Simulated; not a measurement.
# O6NbLaBa2, PBEsol with spin-orbit coupling: a self-consistent calculation at fixed positions

Program: an electronic-structure code (development build), plane waves with its own PAW datasets. The cell is strained, with displaced atoms. It was generated, and needn't be a real material.

## Input

Lengths are in Å, energies in eV and positions fractional. Keys for the starting density, mixing and convergence are left out.

```yaml
crystal:
  lattice:
    - [3.190644, 3.066016, 4.553566]
    - [3.200715, -3.120404, 4.584941]
    - [3.147211, 3.110245, -4.515365]
  atoms:
    - { symbol: O, position: [0.266335, 0.597627, 0.317452] }
    - { symbol: O, position: [0.71438, 0.418592, 0.698466] }
    - { symbol: Nb, position: [0.505397, 0.491067, 0.002391] }
    - { symbol: La, position: [0.99112, 0.512233, 0.512633] }
    - { symbol: Ba, position: [0.739877, 0.003486, 0.247753] }
    - { symbol: Ba, position: [0.253576, 0.00364, 0.754773] }
    - { symbol: O, position: [0.273965, 0.949885, 0.185411] }
    - { symbol: O, position: [0.229439, 0.539493, 0.820953] }
    - { symbol: O, position: [0.732509, 0.027497, 0.806109] }
    - { symbol: O, position: [0.775619, 0.456835, 0.191987] }
kpoints:
  mp_grid: { grid: [4, 4, 4], shift: [0.0, 0.0, 0.5] }
magnetization:
  noncollinear: true
  spin_orbit: true
scf:
  occupations: { method: fermi_dirac, width: 0.0267 }
hamiltonian:
  pseudopotentials: { kind: paw_fr }
  xc: pbesol
basis:
  ecutwfc: 420
```

## Result

- Free energy: -25776.5559 eV per cell, -2577.6556 eV per atom (its zero depends on the PAW datasets)
- Energy extrapolated to zero smearing: -25776.5559 eV per cell
- Valence electrons: 80
- k-points at the start of the run: 32
- Spin: spinor wavefunctions, with every site's spin moment under 0.01 μB

Electrons near each atom are the smooth valence density's integral over a sphere (radii in Å: O 0.95, Nb 1.40, La 1.40, Ba 1.40). The spheres may overlap, only waves up to 11 Å⁻¹ are summed, and the values aren't ionic charges.

| Atom | Electrons |
|---|---|
| O 1 | 5.59 |
| O 2 | 5.60 |
| Nb 3 | 11.57 |
| La 4 | 8.27 |
| Ba 5 | 7.32 |
| Ba 6 | 7.32 |
| O 7 | 5.60 |
| O 8 | 5.62 |
| O 9 | 5.64 |
| O 10 | 5.63 |

Long-wave Fourier components of the smooth valence density, as its integral over the cell times exp(-iG·r), in electrons:

| h k l | d, Å | Re | Im |
|---|---|---|---|
| 1 1 0 | 5.239 | 11.9 | 0.49 |
| 0 0 1 | 5.162 | 7.21 | 0.55 |
| 0 1 -1 | 5.134 | -4.31 | -0.67 |
| 1 0 0 | 5.087 | -4.61 | 0.58 |
| 1 1 -1 | 4.534 | 14.8 | 0.68 |
| 0 1 0 | 4.437 | -13.2 | 0.84 |
| 1 0 1 | 4.423 | -13.5 | -0.01 |
| 1 2 -1 | 3.200 | -13.4 | 0.05 |
| 1 1 1 | 3.174 | 6.67 | -0.93 |
| 2 1 0 | 3.172 | -13.0 | -0.26 |
| 0 1 -2 | 3.160 | -9.81 | 0.15 |
| 1 0 -1 | 3.143 | -9.40 | -0.25 |
| 1 -1 1 | 3.093 | 8.99 | 1.58 |
| 2 2 -1 | 2.746 | -7.48 | -0.45 |

This state isn't known to be the ground state.
